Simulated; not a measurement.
# NiNC2S2, B3LYP: a self-consistent calculation at fixed positions

Program: an electronic-structure code (development build), plane waves with its own PAW datasets. The cell is a crystal's, with a point defect. It was generated, and needn't be a real material.

## Input

Lengths are in Å, energies in eV and positions fractional. Keys for the starting density, mixing and convergence are left out.

```yaml
crystal:
  lattice:
    - [-0.017906, 3.78656, -0.013783]
    - [5.403813, -1.919274, 0.005646]
    - [1.905311, 0.013209, -6.014126]
  atoms:
    - { symbol: Ni, position: [0.966568, 0.9876, 0.016486], spin: 2.0 }
    - { symbol: "N", position: [0.138222, 0.262139, 0.168546] }
    - { symbol: C, position: [0.762034, 0.527702, 0.789741] }
    - { symbol: C, position: [0.2587, 0.484167, 0.195338] }
    - { symbol: S, position: [0.633055, 0.233663, 0.762538] }
    - { symbol: S, position: [0.385469, 0.763425, 0.249387] }
kpoints:
  mp_grid: { grid: [3, 2, 2], shift: [0, 0, 0] }
magnetization:
  spin_polarized: true
scf:
  occupations: { method: cold, width: 0.064 }
hamiltonian:
  pseudopotentials: { kind: paw }
  xc: b3lyp
basis:
  ecutwfc: 420
```

## Result

The hybrid ran on the mesh above. Its free energy and density were then corrected to a 5×4×3 mesh, by adding the change that a BLYP run showed between the two meshes.

- Free energy: -8544.7266 eV per cell, -1424.1211 eV per atom (its zero depends on the PAW datasets)
- Valence electrons: 43
- k-points at the start of the run: 8
- Spin: collinear
- Total spin moment of the cell: about 1.0 μB

Electrons near each atom are the smooth valence density's integral over a sphere (radii in Å: Ni 1.38, N 1.02, C 1.06, S 1.32). The spheres may overlap, only waves up to 11 Å⁻¹ are summed, and the values aren't ionic charges. The spin moments are the program's own, from other spheres that don't overlap.

| Atom | Electrons | Spin moment, μB |
|---|---|---|
| Ni 1 | 17.32 | 1.19 |
| N 2 | 5.14 | 0.04 |
| C 3 | 3.50 | -0.20 |
| C 4 | 4.51 | -0.01 |
| S 5 | 5.61 | 0.04 |
| S 6 | 5.69 | 0.02 |

Long-wave Fourier components of the smooth valence density, as its integral over the cell times exp(-iG·r), in electrons:

| h k l | d, Å | Re | Im |
|---|---|---|---|
| 0 0 1 | 6.014 | 21.0 | -5.57 |
| 0 1 0 | 5.142 | 10.1 | -2.80 |
| 0 1 1 | 4.667 | 17.6 | -2.60 |
| 1 -1 0 | 3.566 | 12.8 | 4.89 |
| 1 0 0 | 3.540 | 12.1 | 0.49 |
| 0 1 -1 | 3.430 | 10.2 | 0.39 |
| 1 0 1 | 3.211 | 3.97 | -1.33 |
| 1 -1 -1 | 3.208 | 4.37 | 7.10 |
| 0 1 2 | 3.024 | 14.1 | 0.24 |
| 0 0 2 | 3.007 | 2.78 | -5.65 |
| 1 -1 1 | 2.944 | 23.7 | -0.72 |
| 1 0 -1 | 2.913 | 23.3 | 4.27 |
| 0 2 1 | 2.674 | 14.4 | 3.44 |
| 0 2 0 | 2.571 | 8.95 | 2.04 |

This state isn't known to be the ground state.
